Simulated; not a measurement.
# Rh2MgO6B2, PBE: a self-consistent calculation at fixed positions

Program: an electronic-structure code (development build), plane waves with its own PAW datasets. The cell is a known structure type with other elements put in, at an estimated volume. It was generated, and needn't be a real material.

## Input

Lengths are in Å, energies in eV and positions fractional. Keys for the starting density, mixing and convergence are left out.

```yaml
crystal:
  lattice:
    - [0.0, 4.648541, 0.0]
    - [4.076339, -2.32427, 0.0]
    - [2.640617, 0.0, -4.824987]
  atoms:
    - { symbol: Rh, position: [0.2895, 0.579, 0.183] }
    - { symbol: Rh, position: [0.7105, 0.421, 0.817] }
    - { symbol: Mg, position: [0.5, 0.0, 0.5] }
    - { symbol: O, position: [0.7427, 0.9546, 0.7681] }
    - { symbol: O, position: [0.7881, 0.0454, 0.2319] }
    - { symbol: O, position: [0.2573, 0.0454, 0.2319] }
    - { symbol: O, position: [0.2119, 0.9546, 0.7681] }
    - { symbol: O, position: [0.2305, 0.461, 0.666] }
    - { symbol: O, position: [0.7695, 0.539, 0.334] }
    - { symbol: B, position: [0.065, 0.13, 0.738] }
    - { symbol: B, position: [0.935, 0.87, 0.262] }
kpoints:
  mp_grid: { grid: [5, 5, 4], shift: [0.0, 0.5, 0.5] }
magnetization:
  spin_polarized: false
scf:
  occupations: { method: cold, width: 0.226 }
  lower_state_search: "off"
hamiltonian:
  pseudopotentials: { kind: paw }
  xc: pbe
basis:
  ecutwfc: 420
```

## Result

- Free energy: -18440.1373 eV per cell, -1676.3761 eV per atom (its zero depends on the PAW datasets)
- Energy extrapolated to zero smearing: -18440.1347 eV per cell
- Valence electrons: 86
- k-points at the start of the run: 30
- Spin: not polarised

Electrons near each atom are the smooth valence density's integral over a sphere (radii in Å: Rh 1.40, Mg 1.40, O 0.95, B 1.15). The spheres may overlap, only waves up to 11 Å⁻¹ are summed, and the values aren't ionic charges.

| Atom | Electrons |
|---|---|
| Rh 1 | 15.91 |
| Rh 2 | 15.91 |
| Mg 3 | 11.29 |
| O 4 | 6.01 |
| O 5 | 6.01 |
| O 6 | 6.01 |
| O 7 | 6.01 |
| O 8 | 6.04 |
| O 9 | 6.04 |
| B 10 | 7.32 |
| B 11 | 7.32 |

Long-wave Fourier components of the smooth valence density, as its integral over the cell times exp(-iG·r), in electrons:

| h k l | d, Å | Re | Im |
|---|---|---|---|
| 0 0 1 | 4.825 | -0.43 | 0.00 |
| 0 1 1 | 3.907 | -0.09 | 0.00 |
| 1 -1 0 | 3.898 | -7.85 | 0.00 |
| 1 0 0 | 3.898 | -7.85 | 0.00 |
| 0 1 0 | 3.576 | -2.15 | 0.00 |
| 1 0 1 | 3.515 | -7.18 | 0.00 |
| 1 -1 -1 | 3.515 | -7.18 | 0.00 |
| 1 0 -1 | 2.706 | 13.8 | 0.00 |
| 1 -1 1 | 2.706 | 13.8 | 0.00 |
| 0 1 2 | 2.685 | 8.91 | 0.00 |
| 0 0 2 | 2.413 | -25.4 | 0.00 |
| 0 1 -1 | 2.378 | -13.4 | 0.00 |
| 1 1 1 | 2.346 | 18.7 | 0.00 |
| 1 -2 -1 | 2.346 | 18.7 | 0.00 |

This state isn't known to be the ground state.
